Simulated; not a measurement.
# CaB6, ωPBEh: a self-consistent calculation at fixed positions

Program: an electronic-structure code (development build), plane waves with its own PAW datasets. The cell is a known structure type with other elements put in, at an estimated volume. It was generated, and needn't be a real material.

## Input

Lengths are in Å, energies in eV and positions fractional. Keys for the starting density, mixing and convergence are left out.

```yaml
crystal:
  lattice:
    - [4.06795, 0.0, 0.0]
    - [0.0, 4.06795, 0.0]
    - [0.0, 0.0, 4.06795]
  atoms:
    - { symbol: Ca, position: [0.5, 0.5, 0.5] }
    - { symbol: B, position: [0.293, 0.0, 0.0] }
    - { symbol: B, position: [0.0, 0.293, 0.0] }
    - { symbol: B, position: [0.707, 0.0, 0.0] }
    - { symbol: B, position: [0.0, 0.707, 0.0] }
    - { symbol: B, position: [0.0, 0.0, 0.293] }
    - { symbol: B, position: [0.0, 0.0, 0.707] }
kpoints:
  mp_grid: { grid: [3, 3, 3], shift: [0, 0, 0] }
magnetization:
  spin_polarized: false
scf:
  occupations: { method: fermi_dirac }
hamiltonian:
  pseudopotentials: { kind: paw }
  xc: wpbeh
basis:
  ecutwfc: 420
```

## Result

The hybrid ran on the mesh above. Its free energy and density were then corrected to a 5×5×5 mesh, by adding the change that a PBE run showed between the two meshes.

- Free energy: -2758.0428 eV per cell, -394.0061 eV per atom (its zero depends on the PAW datasets)
- Valence electrons: 28
- k-points at the start of the run: 4
- Spin: not polarised

Electrons near each atom are the smooth valence density's integral over a sphere (radii in Å: Ca 1.40, B 1.15). The spheres may overlap, only waves up to 11 Å⁻¹ are summed, and the values aren't ionic charges.

| Atom | Electrons |
|---|---|
| Ca 1 | 8.35 |
| B 2 | 3.81 |
| B 3 | 3.81 |
| B 4 | 3.81 |
| B 5 | 3.81 |
| B 6 | 3.81 |
| B 7 | 3.81 |

Long-wave Fourier components of the smooth valence density, as its integral over the cell times exp(-iG·r), in electrons:

| h k l | d, Å | Re | Im |
|---|---|---|---|
| 0 0 1 | 4.068 | 0.20 | 0.00 |
| 0 1 0 | 4.068 | 0.20 | 0.00 |
| 1 0 0 | 4.068 | 0.20 | 0.00 |
| 0 1 1 | 2.877 | 6.63 | 0.00 |
| 0 1 -1 | 2.877 | 6.63 | 0.00 |
| 1 0 1 | 2.877 | 6.63 | 0.00 |
| 1 0 -1 | 2.877 | 6.63 | 0.00 |
| 1 1 0 | 2.877 | 6.63 | 0.00 |
| 1 -1 0 | 2.877 | 6.63 | 0.00 |
| 1 1 1 | 2.349 | -5.94 | 0.00 |
| 1 1 -1 | 2.349 | -5.94 | 0.00 |
| 1 -1 1 | 2.349 | -5.94 | 0.00 |
| 1 -1 -1 | 2.349 | -5.94 | 0.00 |
| 0 0 2 | 2.034 | 4.96 | 0.00 |

This state isn't known to be the ground state.
